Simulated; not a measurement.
# Si4Ce2Mn2, PBE +U: a self-consistent calculation at fixed positions

Program: an electronic-structure code (development build), plane waves with its own PAW datasets. The cell is strained, with displaced atoms. It was generated, and needn't be a real material.

## Input

Lengths are in Å, energies in eV and positions fractional. Keys for the starting density, mixing and convergence are left out.

```yaml
crystal:
  lattice:
    - [4.158346, -0.041432, -0.04156]
    - [2.167467, -8.972013, -0.006011]
    - [0.040783, 0.006801, -4.133794]
  atoms:
    - { symbol: Si, position: [0.381689, 0.070131, 0.831274] }
    - { symbol: Si, position: [0.607734, 0.938659, 0.194451] }
    - { symbol: Ce, position: [0.131191, 0.817156, 0.753117] }
    - { symbol: Ce, position: [0.890431, 0.226585, 0.235555] }
    - { symbol: Si, position: [0.337132, 0.341546, 0.762623] }
    - { symbol: Si, position: [0.673917, 0.664563, 0.260233] }
    - { symbol: Mn, position: [0.743901, 0.497335, 0.749056] }
    - { symbol: Mn, position: [0.184678, 0.512951, 0.320635] }
kpoints:
  mp_grid: { grid: [5, 2, 4], shift: [0.5, 0.0, 0.0] }
magnetization:
  spin_polarized: true
scf:
  occupations: { method: fermi_dirac }
hamiltonian:
  pseudopotentials: { kind: paw }
  xc: pbe
  hubbard:
    projectors: all-electron-ortho-atomic
    sites: [{ species: Mn, l: d, u_eff: 4.02 }]
basis:
  ecutwfc: 420
```

## Result

- Free energy: -23490.4446 eV per cell, -2936.3056 eV per atom (its zero depends on the PAW datasets)
- Energy extrapolated to zero smearing: -23490.2517 eV per cell
- Valence electrons: 70
- k-points at the start of the run: 22
- Spin: collinear
- Total spin moment of the cell: about -0.1 μB

Electrons near each atom are the smooth valence density's integral over a sphere (radii in Å: Si 1.40, Ce 1.40, Mn 1.40). The spheres may overlap, only waves up to 11 Å⁻¹ are summed, and the values aren't ionic charges. The spin moments are the program's own, from other spheres that don't overlap.

| Atom | Electrons | Spin moment, μB |
|---|---|---|
| Si 1 | 3.73 | 0.00 |
| Si 2 | 3.67 | 0.00 |
| Ce 3 | 9.39 | 0.50 |
| Ce 4 | 9.40 | -0.47 |
| Si 5 | 3.61 | 0.01 |
| Si 6 | 3.61 | -0.01 |
| Mn 7 | 14.36 | -3.93 |
| Mn 8 | 14.44 | 3.68 |

Long-wave Fourier components of the smooth valence density, as its integral over the cell times exp(-iG·r), in electrons:

| h k l | d, Å | Re | Im |
|---|---|---|---|
| 0 1 0 | 8.950 | -19.9 | -0.01 |
| 0 2 0 | 4.475 | 13.6 | 1.78 |
| 0 0 1 | 4.133 | -2.62 | 1.04 |
| 1 1 0 | 4.067 | 2.53 | -3.00 |
| 1 0 0 | 4.032 | 9.23 | 0.26 |
| 0 1 -1 | 3.757 | 13.2 | -1.57 |
| 0 1 1 | 3.747 | 0.18 | -0.94 |
| 1 2 0 | 3.443 | -0.50 | 1.04 |
| 1 -1 0 | 3.380 | -8.23 | -1.79 |
| 0 2 -1 | 3.042 | 3.03 | -1.77 |
| 0 2 1 | 3.031 | -11.6 | 3.07 |
| 0 3 0 | 2.983 | -23.4 | 4.54 |
| 1 1 1 | 2.926 | 14.4 | 0.39 |
| 1 0 1 | 2.916 | -11.8 | -0.56 |

This state isn't known to be the ground state. An open f shell has many self-consistent states, and a run often ends in a higher one.
